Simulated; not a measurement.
# Sn2S2Ni3, a composed functional: a self-consistent calculation at fixed positions

Program: an electronic-structure code (development build), plane waves with its own PAW datasets. The cell is a slab in vacuum. It was generated, and needn't be a real material.

## Input

Lengths are in Å, energies in eV and positions fractional. Keys for the starting density, mixing and convergence are left out.

```yaml
crystal:
  lattice:
    - [5.587493, 0.0, 0.0]
    - [2.686834, 4.987063, 0.0]
    - [0.0, 0.0, 20.99697803]
  atoms:
    - { symbol: Sn, position: [0.636372, 0.731444, 0.52984393] }
    - { symbol: S, position: [0.314111, 0.320251, 0.4474797] }
    - { symbol: S, position: [0.985372, 0.144094, 0.59517984] }
    - { symbol: Ni, position: [0.690545, 0.223787, 0.52519236] }
    - { symbol: Ni, position: [0.531564, 0.520047, 0.40482016] }
    - { symbol: Ni, position: [0.197415, 0.698379, 0.52046966] }
    - { symbol: Sn, position: [0.05072, 0.015569, 0.41266844] }
kpoints:
  mp_grid: { grid: [4, 4, 1], shift: [0.5, 0.5, 0.0] }
magnetization:
  spin_polarized: false
scf:
  occupations: { method: fermi_dirac }
  lower_state_search: "off"
hamiltonian:
  pseudopotentials: { kind: paw }
  xc: { exchange: { b88: 0.4, rpw86: 0.6 }, correlation: pbe }
efield:
  axis: 3
  dipole_correction: true
  amplitude: -0.034
basis:
  ecutwfc: 420
```

## Result

- Free energy: -31524.0608 eV per cell, -4503.4373 eV per atom (its zero depends on the PAW datasets)
- Energy extrapolated to zero smearing: -31523.9454 eV per cell
- Valence electrons: 94
- k-points at the start of the run: 8
- Spin: not polarised

Electrons near each atom are the smooth valence density's integral over a sphere (radii in Å: Sn 1.40, S 1.32, Ni 1.38). The spheres may overlap, only waves up to 11 Å⁻¹ are summed, and the values aren't ionic charges.

| Atom | Electrons |
|---|---|
| Sn 1 | 12.06 |
| S 2 | 5.28 |
| S 3 | 5.18 |
| Ni 4 | 17.59 |
| Ni 5 | 17.31 |
| Ni 6 | 17.31 |
| Sn 7 | 12.04 |

Long-wave Fourier components of the smooth valence density, as its integral over the cell times exp(-iG·r), in electrons:

| h k l | d, Å | Re | Im |
|---|---|---|---|
| 0 0 1 | 20.997 | -85.9 | -8.11 |
| 0 0 2 | 10.498 | 64.8 | 11.5 |
| 0 0 3 | 6.999 | -38.2 | -7.44 |
| 0 0 4 | 5.249 | 14.8 | -3.65 |
| 0 1 0 | 4.987 | -7.80 | 3.63 |
| 1 0 0 | 4.919 | -10.4 | 4.03 |
| 0 1 1 | 4.852 | 6.78 | 0.74 |
| 0 1 -1 | 4.852 | 7.27 | -9.10 |
| 1 1 0 | 4.830 | 44.3 | 0.48 |
| 1 0 1 | 4.789 | 6.19 | 0.89 |
| 1 0 -1 | 4.789 | 13.2 | -8.78 |
| 1 1 1 | 4.707 | -42.8 | -11.0 |
| 1 1 -1 | 4.707 | -36.1 | 6.29 |
| 0 1 2 | 4.505 | -3.78 | -2.20 |

This state isn't known to be the ground state.
